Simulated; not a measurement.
# Li2GeTePt6, r2SCAN with spin-orbit coupling: a self-consistent calculation at fixed positions

Program: an electronic-structure code (development build), plane waves with its own PAW datasets. The cell is a known structure type with other elements put in, at an estimated volume. It was generated, and needn't be a real material.

## Input

Lengths are in Å, energies in eV and positions fractional. Keys for the starting density, mixing and convergence are left out.

```yaml
crystal:
  lattice:
    - [2.786539, 4.826424, 0.0]
    - [-2.786539, 4.826424, 0.0]
    - [0.0, -3.217616, 5.330265]
  atoms:
    - { symbol: Li, position: [0.30167, 0.30167, 0.90501] }
    - { symbol: Li, position: [0.03233, 0.03233, 0.09699] }
    - { symbol: Ge, position: [0.50701, 0.50701, 0.52103] }
    - { symbol: Te, position: [0.82695, 0.82695, 0.48085] }
    - { symbol: Pt, position: [0.873, 0.617, 0.725] }
    - { symbol: Pt, position: [0.235, 0.873, 0.725] }
    - { symbol: Pt, position: [0.617, 0.235, 0.725] }
    - { symbol: Pt, position: [0.103, 0.455, 0.275] }
    - { symbol: Pt, position: [0.717, 0.103, 0.275] }
    - { symbol: Pt, position: [0.455, 0.717, 0.275] }
kpoints:
  mp_grid: { grid: [4, 4, 4], shift: [0.0, 0.0, 0.5] }
magnetization:
  noncollinear: true
  spin_orbit: true
scf:
  occupations: { method: methfessel_paxton, width: 0.087 }
hamiltonian:
  pseudopotentials: { kind: paw_fr }
  xc: r2scan
basis:
  ecutwfc: 500
```

## Result

- Free energy: -86746.6576 eV per cell, -8674.6658 eV per atom (its zero depends on the PAW datasets)
- Energy extrapolated to zero smearing: -86746.6569 eV per cell
- Valence electrons: 144
- k-points at the start of the run: 12
- Spin: spinor wavefunctions, with every site's spin moment under 0.01 μB

Electrons near each atom are the smooth valence density's integral over a sphere (radii in Å: Li 1.40, Ge 1.40, Te 1.40, Pt 1.40). The spheres may overlap, only waves up to 11 Å⁻¹ are summed, and the values aren't ionic charges.

| Atom | Electrons |
|---|---|
| Li 1 | 3.82 |
| Li 2 | 3.87 |
| Ge 3 | 16.27 |
| Te 4 | 17.30 |
| Pt 5 | 17.73 |
| Pt 6 | 17.73 |
| Pt 7 | 17.73 |
| Pt 8 | 17.72 |
| Pt 9 | 17.72 |
| Pt 10 | 17.72 |

Long-wave Fourier components of the smooth valence density, as its integral over the cell times exp(-iG·r), in electrons:

| h k l | d, Å | Re | Im |
|---|---|---|---|
| 0 0 1 | 5.330 | -35.3 | 0.00 |
| 0 1 0 | 4.620 | -8.93 | 15.7 |
| 1 0 0 | 4.620 | -8.93 | 15.7 |
| 1 1 -1 | 4.620 | -8.93 | -15.7 |
| 0 1 -1 | 4.132 | 9.48 | -15.7 |
| 1 0 -1 | 4.132 | 9.48 | -15.7 |
| 1 1 0 | 4.132 | 9.48 | 15.7 |
| 0 1 1 | 3.079 | 5.45 | -10.1 |
| 1 0 1 | 3.079 | 5.45 | -10.1 |
| 1 1 -2 | 3.079 | 5.45 | 10.1 |
| 1 2 -1 | 2.787 | -7.24 | 0.20 |
| 1 -1 0 | 2.787 | -7.24 | 0.20 |
| 2 1 -1 | 2.787 | -7.24 | -0.20 |
| 0 1 -2 | 2.666 | -2.07 | 2.41 |

This state isn't known to be the ground state.
